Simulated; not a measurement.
# Br6Pr2, PBE: a self-consistent calculation at fixed positions

Program: an electronic-structure code (development build), plane waves with its own PAW datasets. The cell is strained, with displaced atoms. It was generated, and needn't be a real material.

## Input

Lengths are in Å, energies in eV and positions fractional. Keys for the starting density, mixing and convergence are left out.

```yaml
crystal:
  lattice:
    - [3.959993, 7.006079, 0.084704]
    - [-3.97492, 7.014698, 0.069852]
    - [0.008277, 0.049729, 4.492085]
  atoms:
    - { symbol: Br, position: [0.301374, 0.093086, 0.248904] }
    - { symbol: Br, position: [0.915667, 0.369065, 0.749249] }
    - { symbol: Br, position: [0.618309, 0.293885, 0.257825] }
    - { symbol: Br, position: [0.703588, 0.909892, 0.751488] }
    - { symbol: Br, position: [0.094004, 0.606912, 0.2398] }
    - { symbol: Br, position: [0.383034, 0.702134, 0.752654] }
    - { symbol: Pr, position: [0.665184, 0.667654, 0.250586] }
    - { symbol: Pr, position: [0.340183, 0.329066, 0.742991] }
kpoints:
  mp_grid: { grid: [3, 3, 4], shift: [0.0, 0.0, 0.0] }
magnetization:
  spin_polarized: false
scf:
  occupations: { method: fermi_dirac }
  lower_state_search: "off"
hamiltonian:
  pseudopotentials: { kind: paw }
  xc: pbe
basis:
  ecutwfc: 420
```

## Result

- Free energy: -30581.7957 eV per cell, -3822.7245 eV per atom (its zero depends on the PAW datasets)
- Energy extrapolated to zero smearing: -30581.2498 eV per cell
- Valence electrons: 68
- k-points at the start of the run: 19
- Spin: not polarised

Electrons near each atom are the smooth valence density's integral over a sphere (radii in Å: Br 1.40, Pr 1.40). The spheres may overlap, only waves up to 11 Å⁻¹ are summed, and the values aren't ionic charges.

| Atom | Electrons |
|---|---|
| Br 1 | 6.10 |
| Br 2 | 6.07 |
| Br 3 | 6.09 |
| Br 4 | 6.09 |
| Br 5 | 6.09 |
| Br 6 | 6.08 |
| Pr 7 | 10.23 |
| Pr 8 | 10.25 |

Long-wave Fourier components of the smooth valence density, as its integral over the cell times exp(-iG·r), in electrons:

| h k l | d, Å | Re | Im |
|---|---|---|---|
| 1 1 0 | 7.009 | -12.5 | 0.24 |
| 0 1 0 | 6.912 | -12.4 | -0.92 |
| 1 0 0 | 6.899 | -13.3 | -0.03 |
| 0 0 1 | 4.491 | -0.20 | 0.01 |
| 1 2 0 | 4.030 | 5.12 | -0.06 |
| 2 1 0 | 4.022 | 6.33 | -0.24 |
| 1 -1 0 | 3.967 | 5.50 | 0.51 |
| 1 1 1 | 3.820 | -5.85 | 0.48 |
| 1 0 1 | 3.788 | 6.23 | -0.05 |
| 0 1 1 | 3.779 | 6.02 | 1.17 |
| 0 1 -1 | 3.753 | -5.85 | 0.22 |
| 1 1 -1 | 3.744 | 5.59 | -0.72 |
| 1 0 -1 | 3.740 | -5.24 | -0.10 |
| 2 2 0 | 3.505 | -8.30 | -0.49 |

This state isn't known to be the ground state.
